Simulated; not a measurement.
# Co4Ga12, a composed functional: a self-consistent calculation at fixed positions

Program: an electronic-structure code (development build), plane waves with its own PAW datasets. The cell is strained, with displaced atoms. It was generated, and needn't be a real material.

## Input

Lengths are in Å, energies in eV and positions fractional. Keys for the starting density, mixing and convergence are left out.

```yaml
crystal:
  lattice:
    - [6.139511, -0.000246, -0.002383]
    - [-0.000246, 6.147179, -0.004145]
    - [-0.002383, -0.004145, 6.139045]
  atoms:
    - { symbol: Co, position: [0.350049, 0.144233, 0.262151] }
    - { symbol: Co, position: [0.120071, 0.638265, 0.761819] }
    - { symbol: Co, position: [0.64898, 0.857115, 0.263569] }
    - { symbol: Co, position: [0.823905, 0.351907, 0.723193] }
    - { symbol: Ga, position: [0.999354, 0.965275, 0.275841] }
    - { symbol: Ga, position: [0.998266, 0.02718, 0.789417] }
    - { symbol: Ga, position: [0.501513, 0.503869, 0.759753] }
    - { symbol: Ga, position: [0.507736, 0.476088, 0.233957] }
    - { symbol: Ga, position: [0.157758, 0.333582, 0.997407] }
    - { symbol: Ga, position: [0.337501, 0.878535, 0.993575] }
    - { symbol: Ga, position: [0.837827, 0.656255, 0.010852] }
    - { symbol: Ga, position: [0.666569, 0.163202, 0.011705] }
    - { symbol: Ga, position: [0.367327, 0.878037, 0.49143] }
    - { symbol: Ga, position: [0.121954, 0.353314, 0.498687] }
    - { symbol: Ga, position: [0.687996, 0.172436, 0.477257] }
    - { symbol: Ga, position: [0.832004, 0.649858, 0.504612] }
kpoints:
  mp_grid: { grid: [3, 3, 3], shift: [0.0, 0.5, 0.0] }
magnetization:
  spin_polarized: false
scf:
  occupations: { method: fermi_dirac, width: 0.0296 }
  lower_state_search: "off"
hamiltonian:
  pseudopotentials: { kind: paw }
  xc: { exchange: r2scan, correlation: pbe }
basis:
  ecutwfc: 500
```

## Result

- Free energy: -66000.3087 eV per cell, -4125.0193 eV per atom (its zero depends on the PAW datasets)
- Energy extrapolated to zero smearing: -66000.3023 eV per cell
- Valence electrons: 224
- k-points at the start of the run: 14
- Spin: not polarised

Electrons near each atom are the smooth valence density's integral over a sphere (radii in Å: Co 1.39, Ga 1.40). The spheres may overlap, only waves up to 11 Å⁻¹ are summed, and the values aren't ionic charges.

| Atom | Electrons |
|---|---|
| Co 1 | 17.53 |
| Co 2 | 17.19 |
| Co 3 | 17.51 |
| Co 4 | 17.78 |
| Ga 5 | 12.37 |
| Ga 6 | 12.35 |
| Ga 7 | 12.21 |
| Ga 8 | 12.27 |
| Ga 9 | 12.27 |
| Ga 10 | 12.21 |
| Ga 11 | 12.26 |
| Ga 12 | 12.32 |
| Ga 13 | 12.38 |
| Ga 14 | 12.27 |
| Ga 15 | 12.66 |
| Ga 16 | 12.44 |

Long-wave Fourier components of the smooth valence density, as its integral over the cell times exp(-iG·r), in electrons:

| h k l | d, Å | Re | Im |
|---|---|---|---|
| 0 1 0 | 6.147 | 1.75 | -6.01 |
| 1 0 0 | 6.139 | 2.39 | 8.66 |
| 0 0 1 | 6.139 | -1.12 | -3.36 |
| 0 1 -1 | 4.347 | -0.55 | 39.0 |
| 1 -1 0 | 4.344 | -6.50 | -7.96 |
| 1 1 0 | 4.344 | -7.70 | -4.39 |
| 1 0 -1 | 4.343 | -0.78 | -41.7 |
| 0 1 1 | 4.341 | 1.63 | -36.0 |
| 1 0 1 | 4.339 | -1.16 | 28.7 |
| 1 1 -1 | 3.549 | -1.22 | -27.9 |
| 1 -1 1 | 3.547 | 4.46 | -34.8 |
| 1 -1 -1 | 3.545 | 8.62 | 29.2 |
| 1 1 1 | 3.543 | 8.81 | 38.9 |
| 0 2 0 | 3.074 | 1.00 | 4.97 |

This state isn't known to be the ground state.
